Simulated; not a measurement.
# Cl8Ru2Rb4, r2SCAN: a self-consistent calculation at fixed positions

Program: an electronic-structure code (development build), plane waves with its own PAW datasets. The cell is a known structure type with other elements put in, at an estimated volume. It was generated, and needn't be a real material.

## Input

Lengths are in Å, energies in eV and positions fractional. Keys for the starting density, mixing and convergence are left out.

```yaml
crystal:
  lattice:
    - [0.0, 7.110083, 0.0]
    - [7.673199, -3.555041, 0.0]
    - [0.0, 0.0, -7.100203]
  atoms:
    - { symbol: Cl, position: [0.1496, 0.2992, 0.0] }
    - { symbol: Cl, position: [0.3504, 0.7008, 0.5] }
    - { symbol: Cl, position: [0.8504, 0.7008, 0.0] }
    - { symbol: Cl, position: [0.6496, 0.2992, 0.5] }
    - { symbol: Cl, position: [0.234, 0.0, 0.768] }
    - { symbol: Cl, position: [0.266, 0.0, 0.268] }
    - { symbol: Cl, position: [0.766, 0.0, 0.232] }
    - { symbol: Cl, position: [0.734, 0.0, 0.732] }
    - { symbol: Ru, position: [0.0, 0.0, 0.0] }
    - { symbol: Ru, position: [0.5, 0.0, 0.5] }
    - { symbol: Rb, position: [0.3584, 0.7168, 0.0] }
    - { symbol: Rb, position: [0.1416, 0.2832, 0.5] }
    - { symbol: Rb, position: [0.6416, 0.2832, 0.0] }
    - { symbol: Rb, position: [0.8584, 0.7168, 0.5] }
kpoints:
  mp_grid: { grid: [3, 3, 3], shift: [0.0, 0.0, 0.5] }
magnetization:
  spin_polarized: false
scf:
  occupations: { method: gaussian, width: 0.1302 }
  lower_state_search: "off"
hamiltonian:
  pseudopotentials: { kind: paw }
  xc: r2scan
basis:
  ecutwfc: 500
```

## Result

- Free energy: -33581.1947 eV per cell, -2398.6568 eV per atom (its zero depends on the PAW datasets)
- Energy extrapolated to zero smearing: -33581.1618 eV per cell
- Valence electrons: 124
- k-points at the start of the run: 8
- Spin: not polarised

Electrons near each atom are the smooth valence density's integral over a sphere (radii in Å: Cl 1.28, Ru 1.40, Rb 1.40). The spheres may overlap, only waves up to 11 Å⁻¹ are summed, and the values aren't ionic charges.

| Atom | Electrons |
|---|---|
| Cl 1 | 6.32 |
| Cl 2 | 6.32 |
| Cl 3 | 6.32 |
| Cl 4 | 6.32 |
| Cl 5 | 6.31 |
| Cl 6 | 6.31 |
| Cl 7 | 6.31 |
| Cl 8 | 6.31 |
| Ru 9 | 15.15 |
| Ru 10 | 15.15 |
| Rb 11 | 7.46 |
| Rb 12 | 7.46 |
| Rb 13 | 7.46 |
| Rb 14 | 7.46 |

Long-wave Fourier components of the smooth valence density, as its integral over the cell times exp(-iG·r), in electrons:

| h k l | d, Å | Re | Im |
|---|---|---|---|
| 0 1 0 | 7.673 | 40.5 | 0.00 |
| 1 0 1 | 4.775 | 22.7 | 0.00 |
| 1 0 -1 | 4.775 | 22.7 | 0.00 |
| 1 -1 1 | 4.775 | 22.7 | 0.00 |
| 1 -1 -1 | 4.775 | 22.7 | 0.00 |
| 0 2 0 | 3.837 | 6.26 | 0.00 |
| 1 1 1 | 3.584 | 23.5 | 0.00 |
| 1 1 -1 | 3.584 | 23.5 | 0.00 |
| 1 -2 1 | 3.584 | 23.5 | 0.00 |
| 1 -2 -1 | 3.584 | 23.5 | 0.00 |
| 2 -1 0 | 3.555 | 42.5 | 0.00 |
| 0 0 2 | 3.550 | 42.5 | 0.00 |
| 2 0 0 | 3.226 | -3.32 | 0.00 |
| 2 -2 0 | 3.226 | -3.32 | 0.00 |

This state isn't known to be the ground state.
